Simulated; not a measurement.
# SbAu, r2SCAN: a self-consistent calculation at fixed positions

Program: an electronic-structure code (development build), plane waves with its own PAW datasets. The cell is a known structure type with other elements put in, then strained and with its atoms displaced. It was generated, and needn't be a real material.

## Input

Lengths are in Å, energies in eV and positions fractional. Keys for the starting density, mixing and convergence are left out.

```yaml
crystal:
  lattice:
    - [-0.065462, 2.865049, 2.906445]
    - [2.770534, -0.03692, 2.877902]
    - [2.796905, 2.862878, -0.063291]
  atoms:
    - { symbol: Sb, position: [0.012176, 0.003661, 0.008969] }
    - { symbol: Au, position: [0.515862, 0.475581, 0.502134] }
kpoints:
  mp_grid: { grid: [5, 5, 5], shift: [0.5, 0.5, 0.0] }
magnetization:
  spin_polarized: false
scf:
  occupations: { method: gaussian, width: 0.0197 }
  lower_state_search: "off"
hamiltonian:
  pseudopotentials: { kind: paw }
  xc: r2scan
basis:
  ecutwfc: 500
```

## Result

- Free energy: -19662.6365 eV per cell, -9831.3182 eV per atom (its zero depends on the PAW datasets)
- Energy extrapolated to zero smearing: -19662.6363 eV per cell
- Valence electrons: 34
- k-points at the start of the run: 63
- Spin: not polarised

Electrons near each atom are the smooth valence density's integral over a sphere (radii in Å: Sb 1.40, Au 1.40). The spheres may overlap, only waves up to 11 Å⁻¹ are summed, and the values aren't ionic charges.

| Atom | Electrons |
|---|---|
| Sb 1 | 13.01 |
| Au 2 | 17.89 |

Long-wave Fourier components of the smooth valence density, as its integral over the cell times exp(-iG·r), in electrons:

| h k l | d, Å | Re | Im |
|---|---|---|---|
| 1 0 0 | 3.355 | -3.17 | 0.54 |
| 0 0 1 | 3.350 | -3.22 | -0.37 |
| 0 1 0 | 3.310 | -3.03 | -2.16 |
| 1 1 1 | 3.254 | -3.23 | -1.97 |
| 1 1 0 | 2.922 | 20.0 | -0.23 |
| 1 0 1 | 2.882 | 19.7 | -2.40 |
| 0 1 1 | 2.815 | 19.2 | 0.90 |
| 0 1 -1 | 2.065 | 13.4 | 1.44 |
| 1 0 -1 | 2.061 | 13.4 | -0.77 |
| 2 1 1 | 2.040 | 13.1 | -1.81 |
| 1 -1 0 | 2.028 | 12.9 | -2.13 |
| 1 1 2 | 2.000 | 12.7 | -1.04 |
| 1 2 1 | 1.996 | 12.6 | 0.32 |
| 1 1 -1 | 1.774 | -0.57 | -0.57 |

This state isn't known to be the ground state.
